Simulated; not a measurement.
# O4CaGeLi2, a composed functional: a self-consistent calculation at fixed positions

Program: an electronic-structure code (development build), plane waves with its own PAW datasets. The cell is disordered. It was generated, and needn't be a real material.

## Input

Lengths are in Å, energies in eV and positions fractional. Keys for the starting density, mixing and convergence are left out.

```yaml
crystal:
  lattice:
    - [4.328849, 0.511422, 0.113694]
    - [0.77376, 4.427083, -0.732048]
    - [0.419326, 0.616456, 4.605862]
  atoms:
    - { symbol: O, position: [0.406275, 0.91727, 0.14732] }
    - { symbol: O, position: [0.321599, 0.684955, 0.912607] }
    - { symbol: O, position: [0.818387, 0.677763, 0.630725] }
    - { symbol: O, position: [0.547841, 0.422959, 0.099153] }
    - { symbol: Ca, position: [0.543454, 0.259906, 0.5801] }
    - { symbol: Ge, position: [0.195408, 0.855574, 0.542191] }
    - { symbol: Li, position: [0.043645, 0.254341, 0.015868] }
    - { symbol: Li, position: [0.884545, 0.796441, 0.172867] }
kpoints:
  mp_grid: { grid: [4, 4, 4], shift: [0.5, 0.0, 0.5] }
magnetization:
  spin_polarized: false
scf:
  occupations: { method: cold, width: 0.0859 }
  lower_state_search: "off"
hamiltonian:
  pseudopotentials: { kind: paw }
  xc:
    exchange: { pbe: { weight: 1.0, kappa: 0.728, mu: 0.1027 } }
    correlation: pbe
basis:
  ecutwfc: 420
```

## Result

- Free energy: -8649.5650 eV per cell, -1081.1956 eV per atom (its zero depends on the PAW datasets)
- Energy extrapolated to zero smearing: -8649.5658 eV per cell
- Valence electrons: 54
- k-points at the start of the run: 32
- Spin: not polarised

Electrons near each atom are the smooth valence density's integral over a sphere (radii in Å: O 0.95, Ca 1.40, Ge 1.40, Li 1.40). The spheres may overlap, only waves up to 11 Å⁻¹ are summed, and the values aren't ionic charges.

| Atom | Electrons |
|---|---|
| O 1 | 5.57 |
| O 2 | 5.60 |
| O 3 | 5.51 |
| O 4 | 5.52 |
| Ca 5 | 8.66 |
| Ge 6 | 13.33 |
| Li 7 | 3.01 |
| Li 8 | 3.21 |

Long-wave Fourier components of the smooth valence density, as the integral over the cell of the density times exp(-iG·r), in electrons:

| h k l | d, Å | Re | Im |
|---|---|---|---|
| 0 0 1 | 4.619 | -6.11 | 3.73 |
| 0 1 0 | 4.367 | 2.70 | 11.2 |
| 1 0 0 | 4.146 | -8.54 | -8.84 |
| 1 1 0 | 3.550 | 12.9 | -1.13 |
| 1 0 1 | 3.326 | -4.01 | 3.81 |
| 0 1 -1 | 3.262 | -4.01 | -0.88 |
| 0 1 1 | 3.091 | -8.72 | -5.35 |
| 1 1 1 | 2.925 | -5.16 | -2.12 |
| 1 0 -1 | 2.891 | -4.94 | -1.58 |
| 1 1 -1 | 2.716 | 0.43 | -6.02 |
| 1 -1 0 | 2.655 | -5.01 | -15.2 |
| 1 -1 1 | 2.434 | 4.66 | 12.8 |
| 0 0 2 | 2.310 | 11.4 | -16.6 |
| 1 2 0 | 2.206 | 5.09 | -2.46 |

This state isn't known to be the ground state.
